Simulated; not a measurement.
# O3Rh2, r2SCANh: a self-consistent calculation at fixed positions

Program: an electronic-structure code (development build), plane waves with its own PAW datasets. The cell is a crystal's, with a point defect. It was generated, and needn't be a real material.

## Input

Lengths are in Å, energies in eV and positions fractional. Keys for the starting density, mixing and convergence are left out.

```yaml
crystal:
  lattice:
    - [4.584453, 0.064289, -0.029705]
    - [0.064289, 4.512066, -0.000912]
    - [-0.020447, -0.000628, 3.203201]
  atoms:
    - { symbol: O, position: [0.32789, 0.276427, 0.016472] }
    - { symbol: O, position: [0.214412, 0.780693, 0.479496] }
    - { symbol: O, position: [0.712728, 0.674184, 0.976975] }
    - { symbol: Rh, position: [0.989643, 0.989819, 0.024442], spin: 1.0 }
    - { symbol: Rh, position: [0.468005, 0.491137, 0.499688], spin: 1.0 }
kpoints:
  mp_grid: { grid: [4, 4, 6], shift: [0, 0, 0] }
magnetization:
  spin_polarized: true
scf:
  occupations: { method: gaussian, width: 0.0531 }
hamiltonian:
  pseudopotentials: { kind: paw }
  xc: r2scanh
basis:
  ecutwfc: 500
```

## Result

- Free energy: -14527.8154 eV per cell, -2905.5631 eV per atom (its zero depends on the PAW datasets)
- Energy extrapolated to zero smearing: -14527.8154 eV per cell
- Valence electrons: 52
- k-points at the start of the run: 52
- Spin: collinear
- Total spin moment of the cell: about 2.0 μB

Electrons near each atom are the smooth valence density's integral over a sphere (radii in Å: O 0.95, Rh 1.40). The spheres may overlap, only waves up to 11 Å⁻¹ are summed, and the values aren't ionic charges. The spin moments are the program's own, from other spheres that don't overlap.

| Atom | Electrons | Spin moment, μB |
|---|---|---|
| O 1 | 5.69 | 0.10 |
| O 2 | 5.76 | 0.34 |
| O 3 | 5.65 | 0.13 |
| Rh 4 | 16.25 | 0.61 |
| Rh 5 | 16.85 | 0.37 |

Long-wave Fourier components of the smooth valence density, as its integral over the cell times exp(-iG·r), in electrons:

| h k l | d, Å | Re | Im |
|---|---|---|---|
| 1 0 0 | 4.583 | -2.21 | -6.51 |
| 0 1 0 | 4.511 | -2.23 | 4.83 |
| 1 1 0 | 3.261 | 19.2 | 4.18 |
| 0 0 1 | 3.203 | 4.67 | -2.18 |
| 1 -1 0 | 3.170 | 26.5 | -2.82 |
| 1 0 -1 | 2.641 | 16.0 | 8.23 |
| 0 1 -1 | 2.612 | 15.7 | -1.50 |
| 0 1 1 | 2.611 | 14.9 | -4.96 |
| 1 0 1 | 2.610 | 13.4 | 5.21 |
| 1 1 -1 | 2.296 | -9.47 | 0.60 |
| 2 0 0 | 2.291 | 7.27 | 4.04 |
| 1 1 1 | 2.275 | -7.89 | -3.05 |
| 1 -1 -1 | 2.263 | 9.78 | -1.07 |
| 0 2 0 | 2.255 | 7.38 | 1.54 |

This state isn't known to be the ground state.
